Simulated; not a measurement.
# Li2O8P2Ni2, PBE: a self-consistent calculation at fixed positions

Program: an electronic-structure code (development build), plane waves with its own PAW datasets. The cell is disordered. It was generated, and needn't be a real material.

## Input

Lengths are in Å, energies in eV and positions fractional. Keys for the starting density, mixing and convergence are left out.

```yaml
crystal:
  lattice:
    - [4.456045, -0.587633, -0.329787]
    - [-0.109031, 5.634731, -0.198366]
    - [-0.825025, -0.290241, 5.662826]
  atoms:
    - { symbol: Li, position: [0.54768, 0.154172, 0.933735] }
    - { symbol: Li, position: [0.995709, 0.54417, 0.040012] }
    - { symbol: O, position: [0.387785, 0.15851, 0.317834] }
    - { symbol: O, position: [0.305183, 0.284597, 0.600198] }
    - { symbol: O, position: [0.35686, 0.873227, 0.141854] }
    - { symbol: O, position: [0.641868, 0.783647, 0.991161] }
    - { symbol: P, position: [0.005147, 0.927195, 0.843547] }
    - { symbol: P, position: [0.536754, 0.50197, 0.234113] }
    - { symbol: O, position: [0.997766, 0.197377, 0.198496] }
    - { symbol: O, position: [0.128394, 0.663399, 0.618094] }
    - { symbol: O, position: [0.643559, 0.655135, 0.665846] }
    - { symbol: O, position: [0.387, 0.770023, 0.43382] }
    - { symbol: Ni, position: [0.865445, 0.897418, 0.397545] }
    - { symbol: Ni, position: [0.820881, 0.317321, 0.60068] }
kpoints:
  mp_grid: { grid: [4, 3, 3], shift: [0.0, 0.5, 0.0] }
magnetization:
  spin_polarized: false
scf:
  occupations: { method: fermi_dirac }
  lower_state_search: "off"
hamiltonian:
  pseudopotentials: { kind: paw }
  xc: pbe
basis:
  ecutwfc: 420
```

## Result

- Free energy: -18112.8336 eV per cell, -1293.7738 eV per atom (its zero depends on the PAW datasets)
- Energy extrapolated to zero smearing: -18112.6717 eV per cell
- Valence electrons: 100
- k-points at the start of the run: 19
- Spin: not polarised

Electrons near each atom are the smooth valence density's integral over a sphere (radii in Å: Li 1.40, O 0.95, P 1.39, Ni 1.38). The spheres may overlap, only waves up to 11 Å⁻¹ are summed, and the values aren't ionic charges.

| Atom | Electrons |
|---|---|
| Li 1 | 3.01 |
| Li 2 | 2.99 |
| O 3 | 5.40 |
| O 4 | 5.39 |
| O 5 | 5.49 |
| O 6 | 5.48 |
| P 7 | 4.41 |
| P 8 | 4.36 |
| O 9 | 5.44 |
| O 10 | 5.44 |
| O 11 | 5.43 |
| O 12 | 5.42 |
| Ni 13 | 17.40 |
| Ni 14 | 17.32 |

Long-wave Fourier components of the smooth valence density, as its integral over the cell times exp(-iG·r), in electrons:

| h k l | d, Å | Re | Im |
|---|---|---|---|
| 0 0 1 | 5.566 | -27.1 | -4.92 |
| 0 1 0 | 5.540 | 8.26 | 3.82 |
| 1 0 0 | 4.345 | 6.81 | 15.7 |
| 0 1 -1 | 4.178 | -4.35 | 22.1 |
| 1 0 -1 | 3.870 | -3.74 | -11.1 |
| 1 -1 0 | 3.738 | 2.36 | 4.88 |
| 0 1 1 | 3.715 | 7.70 | -12.0 |
| 1 -1 -1 | 3.280 | -4.69 | 10.5 |
| 1 1 0 | 3.170 | 3.45 | -4.79 |
| 1 0 1 | 3.105 | -15.2 | -7.85 |
| 1 1 -1 | 3.075 | -14.4 | -8.98 |
| 1 -1 1 | 2.952 | 2.27 | -9.77 |
| 0 0 2 | 2.783 | 8.06 | -10.2 |
| 0 2 0 | 2.770 | -21.7 | 15.5 |

This state isn't known to be the ground state.
